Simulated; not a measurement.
# Ru2As4, PBE0: a self-consistent calculation at fixed positions

Program: an electronic-structure code (development build), plane waves with its own PAW datasets. The cell is strained, with displaced atoms. It was generated, and needn't be a real material.

## Input

Lengths are in Å, energies in eV and positions fractional. Keys for the starting density, mixing and convergence are left out.

```yaml
crystal:
  lattice:
    - [5.440334, 0.0089, -0.000121]
    - [0.010139, 6.168557, 0.00408]
    - [-6.6e-05, 0.001959, 2.969771]
  atoms:
    - { symbol: Ru, position: [0.976518, 0.956172, 0.07977], spin: 2.0 }
    - { symbol: Ru, position: [0.476571, 0.537547, 0.443144], spin: 2.0 }
    - { symbol: As, position: [0.178753, 0.355188, 0.989294] }
    - { symbol: As, position: [0.813759, 0.608996, 0.011085] }
    - { symbol: As, position: [0.68437, 0.108122, 0.516209] }
    - { symbol: As, position: [0.306389, 0.890139, 0.399362] }
kpoints:
  mp_grid: { grid: [2, 2, 4], shift: [0, 0, 0] }
magnetization:
  spin_polarized: true
scf:
  occupations: { method: fermi_dirac }
hamiltonian:
  pseudopotentials: { kind: paw }
  xc: pbe0
basis:
  ecutwfc: 420
```

## Result

The hybrid ran on the mesh above. Its free energy and density were then corrected to a 4×3×6 mesh, by adding the change that a PBE run showed between the two meshes.

- Free energy: -31189.0490 eV per cell, -5198.1748 eV per atom (its zero depends on the PAW datasets)
- Valence electrons: 92
- k-points at the start of the run: 12
- Spin: collinear, with every site's spin moment under 0.01 μB

Electrons near each atom are the smooth valence density's integral over a sphere (radii in Å: Ru 1.40, As 1.40). The spheres may overlap, only waves up to 11 Å⁻¹ are summed, and the values aren't ionic charges.

| Atom | Electrons |
|---|---|
| Ru 1 | 15.95 |
| Ru 2 | 15.55 |
| As 3 | 14.17 |
| As 4 | 14.48 |
| As 5 | 14.34 |
| As 6 | 14.77 |

Long-wave Fourier components of the smooth valence density, as its integral over the cell times exp(-iG·r), in electrons:

| h k l | d, Å | Re | Im |
|---|---|---|---|
| 0 1 0 | 6.168 | 1.98 | 5.18 |
| 1 0 0 | 5.440 | 0.97 | 0.00 |
| 1 1 0 | 4.087 | 8.08 | 1.15 |
| 1 -1 0 | 4.074 | 11.0 | 1.73 |
| 0 2 0 | 3.084 | 20.7 | 0.61 |
| 0 0 1 | 2.970 | 1.32 | -13.0 |
| 2 0 0 | 2.720 | -9.02 | 3.65 |
| 1 2 0 | 2.687 | 30.0 | 13.0 |
| 1 -2 0 | 2.679 | -33.8 | -5.33 |
| 0 1 1 | 2.677 | -3.71 | -4.70 |
| 0 1 -1 | 2.674 | -17.5 | 4.21 |
| 1 0 -1 | 2.607 | 33.4 | 0.63 |
| 1 0 1 | 2.607 | 24.2 | 1.42 |
| 2 1 0 | 2.492 | -19.9 | 2.50 |

This state isn't known to be the ground state.
